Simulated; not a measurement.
# LiCuO2, PBE: a self-consistent calculation at fixed positions

Program: an electronic-structure code (development build), plane waves with its own PAW datasets. The cell is a known structure type with other elements put in, at an estimated volume. It was generated, and needn't be a real material.

## Input

Lengths are in Å, energies in eV and positions fractional. Keys for the starting density, mixing and convergence are left out.

```yaml
crystal:
  lattice:
    - [1.44010697, 2.49433686, 0.0]
    - [-1.44010697, 2.49433686, 0.0]
    - [0.0, -1.66289057, 4.79237885]
  atoms:
    - { symbol: Li, position: [0.0, 0.0, 0.0] }
    - { symbol: Cu, position: [0.5, 0.5, 0.5], spin: 1, spin_axis: [1.0, 0.0, 0.0] }
    - { symbol: O, position: [0.2397, 0.2397, 0.7191] }
    - { symbol: O, position: [0.7603, 0.7603, 0.2809] }
kpoints:
  mp_grid: { grid: [7, 7, 4], shift: [0.5, 0.5, 0.5] }
magnetization:
  noncollinear: true
  spin_orbit: false
  spin_spiral: { q: [0.0, 0.0, 0.5] }
scf:
  occupations: { method: methfessel_paxton, width: 0.1213 }
hamiltonian:
  pseudopotentials: { kind: paw }
  xc: pbe
basis:
  ecutwfc: 420
```

## Result

- Free energy: -7963.7906 eV per cell, -1990.9477 eV per atom (its zero depends on the PAW datasets)
- Energy extrapolated to zero smearing: -7963.7909 eV per cell
- Valence electrons: 34
- k-points at the start of the run: 56
- Spin: spinor wavefunctions

Electrons near each atom are the smooth valence density's integral over a sphere (radii in Å: Li 1.40, Cu 1.40, O 0.95). The spheres may overlap, only waves up to 11 Å⁻¹ are summed, and the values aren't ionic charges. The spin moments are the program's own, under a smooth weight round each atom that overlaps its neighbours', so an atom can show some of a neighbour's spin and they needn't add up to the total. Each is in the spiral's frame at its atom.

| Atom | Electrons | Spin moment (x, y, z), μB |
|---|---|---|
| Li 1 | 3.22 | 0.00, 0.00, 0.00 |
| Cu 2 | 19.52 | 1.02, 0.00, 0.00 |
| O 3 | 5.67 | 0.42, -0.35, 0.00 |
| O 4 | 5.67 | 0.42, 0.35, 0.00 |

Long-wave Fourier components of the smooth valence density, as its integral over the cell times exp(-iG·r), in electrons:

| h k l | d, Å | Re | Im |
|---|---|---|---|
| 0 0 1 | 4.792 | -16.5 | 0.00 |
| 1 0 0 | 2.458 | -10.8 | 0.00 |
| 0 1 0 | 2.458 | -10.8 | 0.00 |
| 1 1 -1 | 2.458 | -10.8 | 0.00 |
| 0 0 2 | 2.396 | 7.54 | 0.00 |
| 1 0 -1 | 2.357 | 7.04 | 0.00 |
| 0 1 -1 | 2.357 | 7.04 | 0.00 |
| 1 1 0 | 2.357 | 7.03 | 0.00 |
| 1 0 1 | 2.049 | 19.1 | 0.00 |
| 0 1 1 | 2.049 | 19.1 | 0.00 |
| 1 1 -2 | 2.049 | 19.1 | 0.00 |
| 1 0 -2 | 1.884 | -7.61 | 0.00 |
| 0 1 -2 | 1.884 | -7.61 | 0.00 |
| 1 1 1 | 1.884 | -7.61 | 0.00 |

This state isn't known to be the ground state.
